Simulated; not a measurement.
# Cl12Ce, r2SCAN: a self-consistent calculation at fixed positions

Program: an electronic-structure code (development build), plane waves with its own PAW datasets. The system is an isolated atom, molecule or cluster in a periodic box.

## Input

Lengths are in Å, energies in eV and positions fractional. Keys for the starting density, mixing and convergence are left out.

```yaml
crystal:
  lattice:
    - [14.504863, 0.0, 0.0]
    - [0.0, 14.95747, 0.0]
    - [0.0, 0.0, 14.457286]
  atoms:
    - { symbol: Cl, position: [0.581237784, 0.420045508, 0.322292405] }
    - { symbol: Cl, position: [0.664442809, 0.354492851, 0.509522506] }
    - { symbol: Cl, position: [0.618649236, 0.62479755, 0.371256745] }
    - { symbol: Cl, position: [0.693740685, 0.558239867, 0.556190433] }
    - { symbol: Cl, position: [0.463352537, 0.296992016, 0.448650754] }
    - { symbol: Cl, position: [0.419257972, 0.560755642, 0.307267169] }
    - { symbol: Cl, position: [0.306259315, 0.438331595, 0.436767533] }
    - { symbol: Cl, position: [0.578653129, 0.437520366, 0.692732831] }
    - { symbol: Cl, position: [0.383177936, 0.376597963, 0.626639027] }
    - { symbol: Ce, position: [0.502452452, 0.496992353, 0.500234447], spin: 1 }
    - { symbol: Cl, position: [0.541822382, 0.703007984, 0.548604909] }
    - { symbol: Cl, position: [0.341089481, 0.641295046, 0.485753951] }
    - { symbol: Cl, position: [0.419767506, 0.577320366, 0.678923234] }
kpoints:
  mp_grid: { grid: [1, 1, 1], shift: [0.0, 0.0, 0.0] }
magnetization:
  spin_polarized: true
scf:
  occupations: { method: gaussian, width: 0.0221 }
hamiltonian:
  pseudopotentials: { kind: paw }
  xc: r2scan
basis:
  ecutwfc: 500
```

## Result

- Free energy: -19594.5745 eV per cell, -1507.2750 eV per atom (its zero depends on the PAW datasets)
- Energy extrapolated to zero smearing: -19594.5745 eV per cell
- Valence electrons: 96
- k-points at the start of the run: 1
- Spin: collinear
- Total spin moment of the cell: about -8.0 μB

Electrons near each atom are the smooth valence density's integral over a sphere (radii in Å: Cl 1.28, Ce 1.40). The spheres may overlap, only waves up to 11 Å⁻¹ are summed, and the values aren't ionic charges. The spin moments are the program's own, from other spheres that don't overlap.

| Atom | Electrons | Spin moment, μB |
|---|---|---|
| Cl 1 | 5.95 | -0.65 |
| Cl 2 | 5.93 | -0.70 |
| Cl 3 | 5.93 | -0.70 |
| Cl 4 | 5.93 | -0.69 |
| Cl 5 | 5.93 | -0.70 |
| Cl 6 | 5.93 | -0.70 |
| Cl 7 | 5.92 | -0.72 |
| Cl 8 | 5.94 | -0.68 |
| Cl 9 | 5.94 | -0.68 |
| Ce 10 | 8.93 | 0.68 |
| Cl 11 | 5.92 | -0.72 |
| Cl 12 | 5.93 | -0.70 |
| Cl 13 | 5.95 | -0.66 |

Long-wave Fourier components of the smooth valence density, as its integral over the cell times exp(-iG·r), in electrons:

| h k l | d, Å | Re | Im |
|---|---|---|---|
| 0 1 0 | 14.957 | -70.5 | -0.59 |
| 1 0 0 | 14.505 | -70.1 | 0.53 |
| 0 0 1 | 14.457 | -70.4 | -0.61 |
| 1 1 0 | 10.413 | 51.0 | 0.20 |
| 1 -1 0 | 10.413 | 50.4 | -0.52 |
| 0 1 1 | 10.395 | 50.5 | 0.82 |
| 0 1 -1 | 10.395 | 48.9 | 0.13 |
| 1 0 1 | 10.240 | 49.6 | -0.37 |
| 1 0 -1 | 10.240 | 49.9 | -0.85 |
| 1 1 1 | 8.449 | -32.8 | -0.03 |
| 1 1 -1 | 8.449 | -34.3 | 0.08 |
| 1 -1 1 | 8.449 | -33.7 | 0.48 |
| 1 -1 -1 | 8.449 | -35.6 | 0.61 |
| 0 2 0 | 7.479 | 21.5 | 0.71 |

This state isn't known to be the ground state.
